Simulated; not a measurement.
# S2O8Te2, PBE: a self-consistent calculation at fixed positions

Program: an electronic-structure code (development build), plane waves with its own PAW datasets. The cell is a known structure type with other elements put in, at an estimated volume. It was generated, and needn't be a real material.

## Input

Lengths are in Å, energies in eV and positions fractional. Keys for the starting density, mixing and convergence are left out.

```yaml
crystal:
  lattice:
    - [9.526102, 0.0, 0.0]
    - [0.0, 7.361578, 0.0]
    - [-0.581762, 0.0, 5.186506]
  atoms:
    - { symbol: S, position: [0.32, 0.25, 0.98] }
    - { symbol: S, position: [0.68, 0.75, 0.02] }
    - { symbol: O, position: [0.38, 0.25, 0.71] }
    - { symbol: O, position: [0.62, 0.75, 0.29] }
    - { symbol: Te, position: [0.0, 0.0, 0.0] }
    - { symbol: Te, position: [0.0, 0.5, 0.0] }
    - { symbol: O, position: [0.15, 0.25, 0.92] }
    - { symbol: O, position: [0.85, 0.75, 0.08] }
    - { symbol: O, position: [0.38, 0.07, 0.12] }
    - { symbol: O, position: [0.62, 0.57, 0.88] }
    - { symbol: O, position: [0.62, 0.93, 0.88] }
    - { symbol: O, position: [0.38, 0.43, 0.12] }
kpoints:
  mp_grid: { grid: [2, 3, 4], shift: [0.0, 0.5, 0.0] }
magnetization:
  spin_polarized: false
scf:
  occupations: { method: gaussian, width: 0.2892 }
  lower_state_search: "off"
hamiltonian:
  pseudopotentials: { kind: paw }
  xc: pbe
basis:
  ecutwfc: 420
```

## Result

- Free energy: -20287.9674 eV per cell, -1690.6639 eV per atom (its zero depends on the PAW datasets)
- Energy extrapolated to zero smearing: -20287.6846 eV per cell
- Valence electrons: 92
- k-points at the start of the run: 12
- Spin: not polarised

Electrons near each atom are the smooth valence density's integral over a sphere (radii in Å: S 1.32, O 0.95, Te 1.40). The spheres may overlap, only waves up to 11 Å⁻¹ are summed, and the values aren't ionic charges.

| Atom | Electrons |
|---|---|
| S 1 | 8.14 |
| S 2 | 8.14 |
| O 3 | 5.62 |
| O 4 | 5.62 |
| Te 5 | 13.71 |
| Te 6 | 13.71 |
| O 7 | 5.72 |
| O 8 | 5.72 |
| O 9 | 5.60 |
| O 10 | 5.60 |
| O 11 | 5.60 |
| O 12 | 5.60 |

Long-wave Fourier components of the smooth valence density, as its integral over the cell times exp(-iG·r), in electrons:

| h k l | d, Å | Re | Im |
|---|---|---|---|
| 1 0 0 | 9.467 | 6.09 | 0.00 |
| 1 1 0 | 5.811 | -30.9 | 0.00 |
| 1 -1 0 | 5.811 | 30.9 | 0.00 |
| 0 0 1 | 5.186 | 56.2 | 0.00 |
| 1 0 -1 | 4.779 | 15.5 | 0.00 |
| 2 0 0 | 4.733 | 18.6 | 0.00 |
| 1 0 1 | 4.349 | 18.7 | 0.00 |
| 0 1 1 | 4.240 | 9.83 | 0.00 |
| 0 1 -1 | 4.240 | -9.83 | 0.00 |
| 1 1 -1 | 4.008 | -15.2 | 0.00 |
| 1 -1 -1 | 4.008 | 15.2 | 0.00 |
| 2 1 0 | 3.981 | 14.2 | 0.00 |
| 2 -1 0 | 3.981 | -14.2 | 0.00 |
| 1 1 1 | 3.744 | -15.1 | 0.00 |

This state isn't known to be the ground state.
